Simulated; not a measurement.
# Cu2Sc2O4, r2SCAN +U: a self-consistent calculation at fixed positions

Program: an electronic-structure code (development build), plane waves with its own PAW datasets. The cell matches entry 4000162 of the Crystallography Open Database, at 0.993 times its volume per atom.

## Input

Lengths are in Å, energies in eV and positions fractional. Keys for the starting density, mixing and convergence are left out.

```yaml
crystal:
  lattice:
    - [3.21036953, 0.0, 0.0]
    - [-1.60518476, 2.78025862, 0.0]
    - [0.0, 0.0, 11.37724953]
  atoms:
    - { symbol: Cu, position: [0.3333, 0.6667, 0.25] }
    - { symbol: Cu, position: [0.6666, 0.3333, 0.75] }
    - { symbol: Sc, position: [0.0, 0.0, 0.0] }
    - { symbol: Sc, position: [0.0, 0.0, 0.5] }
    - { symbol: O, position: [0.3333, 0.6667, 0.08953] }
    - { symbol: O, position: [0.6666, 0.3333, 0.58953] }
    - { symbol: O, position: [0.3333, 0.6667, 0.41047] }
    - { symbol: O, position: [0.6667, 0.3334, 0.91047] }
kpoints:
  mp_grid: { grid: [6, 6, 2], shift: [0.0, 0.0, 0.5] }
magnetization:
  spin_polarized: false
scf:
  occupations: { method: methfessel_paxton, width: 0.0371 }
hamiltonian:
  pseudopotentials: { kind: paw }
  xc: r2scan
  hubbard:
    projectors: all-electron-ortho-atomic
    sites: [{ species: Cu, l: d, u_eff: 3.26 }]
basis:
  ecutwfc: 500
```

## Result

- Free energy: -19827.4585 eV per cell, -2478.4323 eV per atom (its zero depends on the PAW datasets)
- Energy extrapolated to zero smearing: -19827.4585 eV per cell
- Valence electrons: 84
- k-points at the start of the run: 36
- Spin: not polarised

Electrons near each atom are the smooth valence density's integral over a sphere (radii in Å: Cu 1.40, Sc 1.40, O 0.95). The spheres may overlap, only waves up to 11 Å⁻¹ are summed, and the values aren't ionic charges.

| Atom | Electrons |
|---|---|
| Cu 1 | 19.04 |
| Cu 2 | 19.04 |
| Sc 3 | 9.95 |
| Sc 4 | 9.95 |
| O 5 | 5.82 |
| O 6 | 5.82 |
| O 7 | 5.82 |
| O 8 | 5.82 |

Eigenvalues of the Hubbard occupation matrices (for one spin):

- Cu 1 3d: 0.87 0.99 0.99 1.00 1.00
- Cu 2 3d: 0.87 0.99 0.99 1.00 1.00

Long-wave Fourier components of the smooth valence density, as its integral over the cell times exp(-iG·r), in electrons:

| h k l | d, Å | Re | Im |
|---|---|---|---|
| 0 0 2 | 5.689 | -7.17 | 0.00 |
| 0 0 4 | 2.844 | 29.7 | 0.00 |
| 1 0 0 | 2.780 | -11.0 | -0.01 |
| 1 -1 0 | 2.780 | -11.0 | -0.01 |
| 0 1 0 | 2.780 | -11.0 | 0.00 |
| 1 0 1 | 2.701 | -31.8 | -0.01 |
| 1 0 -1 | 2.701 | 31.8 | 0.01 |
| 1 -1 1 | 2.701 | 31.8 | 0.01 |
| 1 -1 -1 | 2.701 | -31.8 | -0.01 |
| 0 1 1 | 2.701 | 31.8 | 0.00 |
| 0 1 -1 | 2.701 | -31.8 | 0.00 |
| 1 0 2 | 2.498 | 20.5 | 0.01 |
| 1 0 -2 | 2.498 | 20.5 | 0.00 |
| 1 -1 2 | 2.498 | 20.5 | 0.00 |

This state isn't known to be the ground state.
